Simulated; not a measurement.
# O6Ga2In2, r2SCAN: a self-consistent calculation at fixed positions

Program: an electronic-structure code (development build), plane waves with its own PAW datasets. The cell is disordered. It was generated, and needn't be a real material.

## Input

Lengths are in Å, energies in eV and positions fractional. Keys for the starting density, mixing and convergence are left out.

```yaml
crystal:
  lattice:
    - [6.211903, 1.510421, 1.061868]
    - [-0.374672, 4.50526, -0.495102]
    - [0.165347, 0.100925, 4.478503]
  atoms:
    - { symbol: O, position: [0.859257, 0.651907, 0.834109] }
    - { symbol: O, position: [0.60895, 0.706266, 0.152163] }
    - { symbol: O, position: [0.595989, 0.752294, 0.606262] }
    - { symbol: O, position: [0.336808, 0.874076, 0.094443] }
    - { symbol: O, position: [0.473724, 0.49553, 0.881132] }
    - { symbol: O, position: [0.20789, 0.230709, 0.971587] }
    - { symbol: Ga, position: [0.795594, 0.141077, 0.738006] }
    - { symbol: Ga, position: [0.91189, 0.5046, 0.301542] }
    - { symbol: In, position: [0.516621, 0.239712, 0.3314] }
    - { symbol: In, position: [0.20792, 0.785143, 0.624442] }
kpoints:
  mp_grid: { grid: [3, 4, 4], shift: [0.5, 0.5, 0.0] }
magnetization:
  spin_polarized: false
scf:
  occupations: { method: fermi_dirac }
  lower_state_search: "off"
hamiltonian:
  pseudopotentials: { kind: paw }
  xc: r2scan
basis:
  ecutwfc: 500
```

## Result

- Free energy: -22195.8129 eV per cell, -2219.5813 eV per atom (its zero depends on the PAW datasets)
- Energy extrapolated to zero smearing: -22195.7538 eV per cell
- Valence electrons: 88
- k-points at the start of the run: 24
- Spin: not polarised

Electrons near each atom are the smooth valence density's integral over a sphere (radii in Å: O 0.95, Ga 1.40, In 1.40). The spheres may overlap, only waves up to 11 Å⁻¹ are summed, and the values aren't ionic charges.

| Atom | Electrons |
|---|---|
| O 1 | 5.49 |
| O 2 | 5.44 |
| O 3 | 5.46 |
| O 4 | 5.42 |
| O 5 | 5.43 |
| O 6 | 5.41 |
| Ga 7 | 11.81 |
| Ga 8 | 11.74 |
| In 9 | 11.30 |
| In 10 | 11.26 |

Long-wave Fourier components of the smooth valence density, as the integral over the cell of the density times exp(-iG·r), in electrons:

| h k l | d, Å | Re | Im |
|---|---|---|---|
| 1 0 0 | 6.266 | -7.25 | 7.68 |
| 0 1 0 | 4.474 | -6.42 | 4.54 |
| 0 0 1 | 4.356 | -1.03 | 3.99 |
| 1 0 1 | 4.013 | -3.24 | 1.87 |
| 1 1 0 | 3.944 | 1.62 | -5.70 |
| 1 -1 0 | 3.398 | -9.73 | -7.04 |
| 0 1 -1 | 3.328 | 3.71 | -12.0 |
| 1 0 -1 | 3.258 | -0.61 | -9.12 |
| 2 0 0 | 3.133 | -2.83 | 6.65 |
| 1 -1 1 | 3.003 | -0.89 | 7.95 |
| 1 1 1 | 2.971 | -10.3 | 11.6 |
| 0 1 1 | 2.949 | -5.22 | 6.88 |
| 1 1 -1 | 2.879 | 0.65 | -24.0 |
| 2 0 1 | 2.858 | -2.33 | -13.5 |

This state isn't known to be the ground state.
